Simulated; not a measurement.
# Te2, PBE: a self-consistent calculation at fixed positions

Program: an electronic-structure code (development build), plane waves with its own PAW datasets. The cell is a crystal's, with a point defect. It was generated, and needn't be a real material.

## Input

Lengths are in Å, energies in eV and positions fractional. Keys for the starting density, mixing and convergence are left out.

```yaml
crystal:
  lattice:
    - [1.962604, 3.41853, 0.015118]
    - [-1.935099, 3.402649, 0.012601]
    - [0.003453, 0.021956, 5.357002]
  atoms:
    - { symbol: Te, position: [0.443611, 0.418218, 0.256827] }
    - { symbol: Te, position: [0.683436, 0.69237, 0.71696] }
kpoints:
  mp_grid: { grid: [5, 5, 4], shift: [0.5, 0.0, 0.0] }
magnetization:
  spin_polarized: false
scf:
  occupations: { method: fermi_dirac, width: 0.0118 }
  lower_state_search: "off"
hamiltonian:
  pseudopotentials: { kind: paw }
  xc: pbe
basis:
  ecutwfc: 420
```

## Result

- Free energy: -13959.1551 eV per cell, -6979.5776 eV per atom (its zero depends on the PAW datasets)
- Energy extrapolated to zero smearing: -13959.1544 eV per cell
- Valence electrons: 32
- k-points at the start of the run: 51
- Spin: not polarised

Electrons near each atom are the smooth valence density's integral over a sphere (radii in Å: Te 1.40). The spheres may overlap, only waves up to 11 Å⁻¹ are summed, and the values aren't ionic charges.

| Atom | Electrons |
|---|---|
| Te 1 | 13.84 |
| Te 2 | 13.84 |

Long-wave Fourier components of the smooth valence density, as its integral over the cell times exp(-iG·r), in electrons:

| h k l | d, Å | Re | Im |
|---|---|---|---|
| 0 0 1 | 5.357 | -3.28 | -0.27 |
| 1 1 0 | 3.410 | -0.64 | 0.59 |
| 1 0 0 | 3.396 | -13.8 | 5.81 |
| 0 1 0 | 3.372 | -12.5 | 4.53 |
| 1 1 1 | 2.888 | 14.2 | -11.1 |
| 1 0 1 | 2.875 | -9.99 | 3.27 |
| 1 1 -1 | 2.866 | -11.9 | 13.0 |
| 1 0 -1 | 2.861 | 12.2 | -6.35 |
| 0 1 1 | 2.858 | -11.5 | 3.13 |
| 0 1 -1 | 2.850 | 13.5 | -6.17 |
| 0 0 2 | 2.678 | -16.1 | -2.67 |
| 1 1 2 | 2.115 | -2.11 | 1.39 |
| 1 0 2 | 2.108 | 10.9 | -2.61 |
| 0 1 2 | 2.100 | 10.3 | -1.90 |

This state isn't known to be the ground state.
